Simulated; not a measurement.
# I2Sb2Se4Ta2, a composed functional: a self-consistent calculation at fixed positions

Program: an electronic-structure code (development build), plane waves with its own PAW datasets. The cell is a known structure type with other elements put in, then strained and with its atoms displaced. It was generated, and needn't be a real material.

## Input

Lengths are in Å, energies in eV and positions fractional. Keys for the starting density, mixing and convergence are left out.

```yaml
crystal:
  lattice:
    - [-0.019443, 4.15935, -0.065002]
    - [6.715307, -2.111757, 0.086656]
    - [0.143366, 0.161632, -10.668487]
  atoms:
    - { symbol: I, position: [0.3704, 0.734286, 0.922223] }
    - { symbol: I, position: [0.629947, 0.270084, 0.079226] }
    - { symbol: Sb, position: [0.292405, 0.592475, 0.308787] }
    - { symbol: Sb, position: [0.697789, 0.408453, 0.693429] }
    - { symbol: Se, position: [0.09144, 0.147925, 0.745514] }
    - { symbol: Se, position: [0.919761, 0.838682, 0.260431] }
    - { symbol: Se, position: [0.345141, 0.721607, 0.558526] }
    - { symbol: Se, position: [0.629826, 0.288726, 0.44933] }
    - { symbol: Ta, position: [0.003616, 0.997046, 0.499022] }
    - { symbol: Ta, position: [0.006531, 0.008136, 0.005588] }
kpoints:
  mp_grid: { grid: [5, 3, 2], shift: [0.5, 0.5, 0.5] }
magnetization:
  spin_polarized: false
scf:
  occupations: { method: cold, width: 0.0757 }
  lower_state_search: "off"
hamiltonian:
  pseudopotentials: { kind: paw }
  xc: { exchange: { rpw86: 0.43, pbe: 0.57 }, correlation: lyp }
basis:
  ecutwfc: 420
```

## Result

- Free energy: -69902.6262 eV per cell, -6990.2626 eV per atom (its zero depends on the PAW datasets)
- Energy extrapolated to zero smearing: -69902.6238 eV per cell
- Valence electrons: 154
- k-points at the start of the run: 15
- Spin: not polarised

Electrons near each atom are the smooth valence density's integral over a sphere (radii in Å: I 1.40, Sb 1.40, Se 1.40, Ta 1.40). The spheres may overlap, only waves up to 11 Å⁻¹ are summed, and the values aren't ionic charges.

| Atom | Electrons |
|---|---|
| I 1 | 15.11 |
| I 2 | 15.13 |
| Sb 3 | 12.96 |
| Sb 4 | 12.95 |
| Se 5 | 15.00 |
| Se 6 | 15.05 |
| Se 7 | 14.96 |
| Se 8 | 14.97 |
| Ta 9 | 10.83 |
| Ta 10 | 10.93 |

Long-wave Fourier components of the smooth valence density, as its integral over the cell times exp(-iG·r), in electrons:

| h k l | d, Å | Re | Im |
|---|---|---|---|
| 0 0 1 | 10.665 | -12.1 | 0.19 |
| 0 1 0 | 6.705 | 7.10 | 0.65 |
| 0 1 1 | 5.691 | 22.6 | -0.30 |
| 0 1 -1 | 5.662 | -3.72 | -1.99 |
| 0 0 2 | 5.333 | 11.3 | -0.49 |
| 0 1 2 | 4.185 | -3.98 | -1.39 |
| 0 1 -2 | 4.162 | 26.1 | -0.94 |
| 1 -1 0 | 3.982 | 2.13 | -4.20 |
| 1 0 0 | 3.960 | -0.32 | -2.77 |
| 1 -1 1 | 3.765 | -4.67 | 2.27 |
| 1 0 1 | 3.751 | 10.0 | -0.32 |
| 1 -1 -1 | 3.697 | 8.56 | 2.32 |
| 1 0 -1 | 3.676 | -7.46 | 1.93 |
| 0 0 3 | 3.555 | 10.8 | -0.64 |

This state isn't known to be the ground state.
